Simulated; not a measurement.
# PdLi2O2, PBE0: a self-consistent calculation at fixed positions

Program: an electronic-structure code (development build), plane waves with its own PAW datasets. The cell matches entry 1528454 of the Crystallography Open Database, at 1.040 times its volume per atom.

## Input

Lengths are in Å, energies in eV and positions fractional. Keys for the starting density, mixing and convergence are left out.

```yaml
crystal:
  lattice:
    - [0.0, 3.014265, 0.0]
    - [3.789362, 0.0, 0.0]
    - [1.894681, 1.507132, -4.738728]
  atoms:
    - { symbol: Pd, position: [0.0, 0.0, 0.0] }
    - { symbol: Li, position: [0.265, 0.265, 0.47] }
    - { symbol: Li, position: [0.735, 0.735, 0.53] }
    - { symbol: O, position: [0.643, 0.143, 0.714] }
    - { symbol: O, position: [0.357, 0.857, 0.286] }
kpoints:
  mp_grid: { grid: [4, 3, 2], shift: [0, 0, 0] }
magnetization:
  spin_polarized: false
scf:
  occupations: { method: fermi_dirac }
hamiltonian:
  pseudopotentials: { kind: paw }
  xc: pbe0
basis:
  ecutwfc: 420
```

## Result

The hybrid ran on the mesh above. Its free energy and density were then corrected to a 6×5×4 mesh, by adding the change that a PBE run showed between the two meshes.

- Free energy: -8520.7382 eV per cell, -1704.1476 eV per atom (its zero depends on the PAW datasets)
- Valence electrons: 36
- k-points at the start of the run: 14
- Spin: not polarised

Electrons near each atom are the smooth valence density's integral over a sphere (radii in Å: Pd 1.40, Li 1.40, O 0.95). The spheres may overlap, only waves up to 11 Å⁻¹ are summed, and the values aren't ionic charges.

| Atom | Electrons |
|---|---|
| Pd 1 | 17.62 |
| Li 2 | 3.75 |
| Li 3 | 3.75 |
| O 4 | 5.74 |
| O 5 | 5.74 |

Long-wave Fourier components of the smooth valence density, as its integral over the cell times exp(-iG·r), in electrons:

| h k l | d, Å | Re | Im |
|---|---|---|---|
| 0 0 1 | 4.739 | 7.81 | 0.00 |
| 0 1 0 | 3.518 | 18.6 | 0.00 |
| 0 1 1 | 3.518 | 18.6 | 0.00 |
| 1 0 0 | 2.873 | 5.45 | 0.00 |
| 1 0 1 | 2.873 | 5.45 | 0.00 |
| 0 1 2 | 2.426 | 3.45 | 0.00 |
| 0 1 -1 | 2.426 | 3.45 | 0.00 |
| 0 0 2 | 2.369 | 5.84 | 0.00 |
| 1 1 1 | 2.359 | 5.13 | 0.00 |
| 1 -1 0 | 2.359 | 5.13 | 0.00 |
| 1 0 -1 | 2.181 | 15.6 | 0.00 |
| 1 0 2 | 2.181 | 15.6 | 0.00 |
| 1 1 0 | 2.112 | 6.51 | 0.00 |
| 1 1 2 | 2.112 | 6.51 | 0.00 |

This state isn't known to be the ground state.
